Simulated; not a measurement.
# Mn4Bi4, PBE: a self-consistent calculation at fixed positions

Program: an electronic-structure code (development build), plane waves with its own PAW datasets. The cell is strained, with displaced atoms. It was generated, and needn't be a real material.

## Input

Lengths are in Å, energies in eV and positions fractional. Keys for the starting density, mixing and convergence are left out.

```yaml
crystal:
  lattice:
    - [6.213933, 3.717035, -0.29979]
    - [-2.149008, 3.85161, -0.046628]
    - [4.001314, -0.247932, 6.299296]
  atoms:
    - { symbol: Mn, position: [0.031785, 0.011873, 0.014008] }
    - { symbol: Mn, position: [0.522692, 0.57889, 0.968285] }
    - { symbol: Mn, position: [0.194746, 0.730694, 0.509781] }
    - { symbol: Mn, position: [0.781491, 0.099501, 0.442476] }
    - { symbol: Bi, position: [0.040231, 0.562447, 0.258158] }
    - { symbol: Bi, position: [0.507464, 0.145839, 0.293845] }
    - { symbol: Bi, position: [0.435894, 0.96301, 0.754141] }
    - { symbol: Bi, position: [0.978918, 0.35159, 0.745231] }
kpoints:
  mp_grid: { grid: [3, 4, 3], shift: [0.5, 0.0, 0.0] }
magnetization:
  spin_polarized: false
scf:
  occupations: { method: fermi_dirac, width: 0.0381 }
  lower_state_search: "off"
hamiltonian:
  pseudopotentials: { kind: paw }
  xc: pbe
basis:
  ecutwfc: 420
```

## Result

- Free energy: -65171.8836 eV per cell, -8146.4854 eV per atom (its zero depends on the PAW datasets)
- Energy extrapolated to zero smearing: -65171.8078 eV per cell
- Valence electrons: 120
- k-points at the start of the run: 19
- Spin: not polarised

Electrons near each atom are the smooth valence density's integral over a sphere (radii in Å: Mn 1.40, Bi 1.40). The spheres may overlap, only waves up to 11 Å⁻¹ are summed, and the values aren't ionic charges.

| Atom | Electrons |
|---|---|
| Mn 1 | 14.20 |
| Mn 2 | 13.99 |
| Mn 3 | 14.31 |
| Mn 4 | 14.24 |
| Bi 5 | 12.99 |
| Bi 6 | 12.79 |
| Bi 7 | 12.83 |
| Bi 8 | 12.82 |

Long-wave Fourier components of the smooth valence density, as the integral over the cell of the density times exp(-iG·r), in electrons:

| h k l | d, Å | Re | Im |
|---|---|---|---|
| 1 0 0 | 6.516 | 7.78 | -6.16 |
| 0 0 1 | 6.409 | -3.61 | -2.03 |
| 1 0 1 | 6.089 | 0.65 | -4.36 |
| 0 1 -1 | 4.193 | -4.42 | 1.02 |
| 0 1 0 | 4.144 | 10.5 | -0.32 |
| 1 0 -1 | 3.812 | -9.21 | 2.73 |
| 1 1 0 | 3.812 | 13.8 | 2.68 |
| 1 -1 1 | 3.715 | 29.5 | -1.51 |
| 2 0 1 | 3.610 | 24.6 | -0.97 |
| 1 0 2 | 3.556 | -5.05 | -9.04 |
| 1 1 -1 | 3.363 | -25.1 | -22.9 |
| 2 0 0 | 3.258 | 32.2 | -6.69 |
| 1 -1 0 | 3.249 | -22.3 | 6.91 |
| 0 0 2 | 3.205 | 6.84 | 13.4 |

This state isn't known to be the ground state. Spin polarisation was switched off, and a magnetic state may lie much lower.
